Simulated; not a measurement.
# SiRb4Na3, PBE: a self-consistent calculation at fixed positions

Program: an electronic-structure code (development build), plane waves with its own PAW datasets. The cell is a known structure type with other elements put in, at an estimated volume. It was generated, and needn't be a real material.

## Input

Lengths are in Å, energies in eV and positions fractional. Keys for the starting density, mixing and convergence are left out.

```yaml
crystal:
  lattice:
    - [-4.12886, 4.12886, 4.12886]
    - [4.12886, -4.12886, 4.12886]
    - [4.12886, 4.12886, -4.12886]
  atoms:
    - { symbol: Si, position: [0.0, 0.0, 0.0] }
    - { symbol: Rb, position: [0.3804, 0.3804, 0.3804] }
    - { symbol: Rb, position: [0.6196, 0.0, 0.0] }
    - { symbol: Rb, position: [0.0, 0.0, 0.6196] }
    - { symbol: Rb, position: [0.0, 0.6196, 0.0] }
    - { symbol: Na, position: [0.0, 0.5, 0.5] }
    - { symbol: Na, position: [0.5, 0.0, 0.5] }
    - { symbol: Na, position: [0.5, 0.5, 0.0] }
kpoints:
  mp_grid: { grid: [3, 3, 3], shift: [0.0, 0.0, 0.0] }
magnetization:
  spin_polarized: false
scf:
  occupations: { method: fermi_dirac }
  lower_state_search: "off"
hamiltonian:
  pseudopotentials: { kind: paw }
  xc: pbe
basis:
  ecutwfc: 420
```

## Result

- Free energy: -18158.6853 eV per cell, -2269.8357 eV per atom (its zero depends on the PAW datasets)
- Energy extrapolated to zero smearing: -18158.5517 eV per cell
- Valence electrons: 67
- k-points at the start of the run: 4
- Spin: not polarised

Electrons near each atom are the smooth valence density's integral over a sphere (radii in Å: Si 1.40, Rb 1.40, Na 1.40). The spheres may overlap, only waves up to 11 Å⁻¹ are summed, and the values aren't ionic charges.

| Atom | Electrons |
|---|---|
| Si 1 | 3.20 |
| Rb 2 | 7.55 |
| Rb 3 | 7.55 |
| Rb 4 | 7.55 |
| Rb 5 | 7.55 |
| Na 6 | 8.29 |
| Na 7 | 8.29 |
| Na 8 | 8.29 |

Long-wave Fourier components of the smooth valence density, as its integral over the cell times exp(-iG·r), in electrons:

| h k l | d, Å | Re | Im |
|---|---|---|---|
| 0 0 1 | 5.839 | -1.14 | 0.00 |
| 0 1 0 | 5.839 | -1.14 | 0.00 |
| 0 1 -1 | 5.839 | -1.14 | 0.00 |
| 1 0 0 | 5.839 | -1.14 | 0.00 |
| 1 0 -1 | 5.839 | -1.14 | 0.00 |
| 1 -1 0 | 5.839 | -1.14 | 0.00 |
| 1 1 -1 | 4.129 | 7.72 | 0.00 |
| 1 -1 1 | 4.129 | 7.72 | 0.00 |
| 1 -1 -1 | 4.129 | 7.72 | 0.00 |
| 0 1 1 | 3.371 | -7.31 | 11.1 |
| 0 1 -2 | 3.371 | -7.31 | 11.1 |
| 0 2 -1 | 3.371 | -7.31 | -11.1 |
| 1 0 1 | 3.371 | -7.31 | 11.1 |
| 1 0 -2 | 3.371 | -7.31 | 11.1 |

This state isn't known to be the ground state.
